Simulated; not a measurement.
# NTb, HSE06: a self-consistent calculation at fixed positions

Program: an electronic-structure code (development build), plane waves with its own PAW datasets. The cell is a known structure type with other elements put in, at an estimated volume. It was generated, and needn't be a real material.

## Input

Lengths are in Å, energies in eV and positions fractional. Keys for the starting density, mixing and convergence are left out.

```yaml
crystal:
  lattice:
    - [0.0, 2.509489, 2.509489]
    - [2.509489, 0.0, 2.509489]
    - [2.509489, 2.509489, 0.0]
  atoms:
    - { symbol: "N", position: [0.5, 0.5, 0.5] }
    - { symbol: Tb, position: [0.0, 0.0, 0.0] }
kpoints:
  mp_grid: { grid: [4, 4, 4], shift: [0, 0, 0] }
magnetization:
  spin_polarized: false
scf:
  occupations: { method: fermi_dirac }
hamiltonian:
  pseudopotentials: { kind: paw }
  xc: hse06
basis:
  ecutwfc: 420
```

## Result

The hybrid ran on the mesh above. Its free energy and density were then corrected to a 6×6×6 mesh, by adding the change that a PBE run showed between the two meshes.

- Free energy: -10325.5728 eV per cell, -5162.7864 eV per atom (its zero depends on the PAW datasets)
- Valence electrons: 24
- Spin: not polarised

Electrons near each atom are the smooth valence density's integral over a sphere (radii in Å: N 1.02, Tb 1.40). The spheres may overlap, only waves up to 11 Å⁻¹ are summed, and the values aren't ionic charges.

| Atom | Electrons |
|---|---|
| N 1 | 4.81 |
| Tb 2 | 16.75 |

Long-wave Fourier components of the smooth valence density, as its integral over the cell times exp(-iG·r), in electrons:

| h k l | d, Å | Re | Im |
|---|---|---|---|
| 0 1 0 | 2.898 | 7.78 | 0.00 |
| 1 0 0 | 2.898 | 7.78 | 0.00 |
| 0 0 1 | 2.898 | 7.78 | 0.00 |
| 1 1 1 | 2.898 | 7.77 | 0.00 |
| 0 1 1 | 2.510 | 12.9 | 0.00 |
| 1 0 1 | 2.510 | 12.9 | 0.00 |
| 1 1 0 | 2.510 | 12.9 | 0.00 |
| 1 -1 0 | 1.774 | 7.86 | 0.00 |
| 0 1 -1 | 1.774 | 7.86 | 0.00 |
| 1 0 -1 | 1.774 | 7.86 | 0.00 |
| 1 2 1 | 1.774 | 7.86 | 0.00 |
| 2 1 1 | 1.774 | 7.86 | 0.00 |
| 1 1 2 | 1.774 | 7.86 | 0.00 |
| 0 2 1 | 1.513 | 3.75 | 0.00 |

This state isn't known to be the ground state.
